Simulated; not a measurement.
# NiCl2, r2SCAN +U: a self-consistent calculation at fixed positions

Program: an electronic-structure code (development build), plane waves with its own PAW datasets. The cell is strained, with displaced atoms. It was generated, and needn't be a real material.

## Input

Lengths are in Å, energies in eV and positions fractional. Keys for the starting density, mixing and convergence are left out.

```yaml
crystal:
  lattice:
    - [3.544974, -0.105653, 0.023835]
    - [-1.863986, 3.138947, -0.020466]
    - [0.099872, -2.073508, 6.012765]
  atoms:
    - { symbol: Ni, position: [0.005277, 0.008103, 0.997389] }
    - { symbol: Cl, position: [0.251457, 0.488634, 0.753057] }
    - { symbol: Cl, position: [0.731966, 0.500924, 0.25273] }
kpoints:
  mp_grid: { grid: [6, 6, 3], shift: [0.0, 0.5, 0.0] }
magnetization:
  spin_polarized: false
scf:
  occupations: { method: fermi_dirac }
  lower_state_search: "off"
hamiltonian:
  pseudopotentials: { kind: paw }
  xc: r2scan
  hubbard:
    projectors: all-electron-ortho-atomic
    sites: [{ species: Ni, l: d, u: 3.82, j: 0.46 }]
basis:
  ecutwfc: 500
```

## Result

- Free energy: -8012.2148 eV per cell, -2670.7383 eV per atom (its zero depends on the PAW datasets)
- Energy extrapolated to zero smearing: -8012.1305 eV per cell
- Valence electrons: 32
- k-points at the start of the run: 54
- Spin: not polarised

Electrons near each atom are the smooth valence density's integral over a sphere (radii in Å: Ni 1.38, Cl 1.28). The spheres may overlap, only waves up to 11 Å⁻¹ are summed, and the values aren't ionic charges.

| Atom | Electrons |
|---|---|
| Ni 1 | 17.05 |
| Cl 2 | 6.15 |
| Cl 3 | 6.13 |

Eigenvalues of the Hubbard occupation matrices (for one spin):

- Ni 1 3d: 0.47 0.86 0.99 1.00 1.00

Long-wave Fourier components of the smooth valence density, as its integral over the cell times exp(-iG·r), in electrons:

| h k l | d, Å | Re | Im |
|---|---|---|---|
| 0 0 1 | 6.007 | 16.5 | 0.26 |
| 1 -1 0 | 3.097 | 14.4 | 0.26 |
| 0 1 -1 | 3.040 | 13.3 | -0.93 |
| 0 0 2 | 3.003 | 6.59 | 0.70 |
| 1 -1 1 | 2.988 | 6.63 | 0.46 |
| 1 0 0 | 2.958 | 13.0 | -0.47 |
| 0 1 0 | 2.912 | 6.69 | -0.91 |
| 1 0 -1 | 2.834 | 6.82 | -1.11 |
| 1 -1 -1 | 2.566 | 17.7 | 0.21 |
| 0 1 -2 | 2.550 | 17.6 | -0.69 |
| 1 0 1 | 2.503 | 17.5 | -0.04 |
| 1 -1 2 | 2.389 | 11.4 | 0.62 |
| 0 1 1 | 2.337 | 11.9 | -0.41 |
| 1 0 -2 | 2.293 | 11.8 | -0.76 |

This state isn't known to be the ground state.
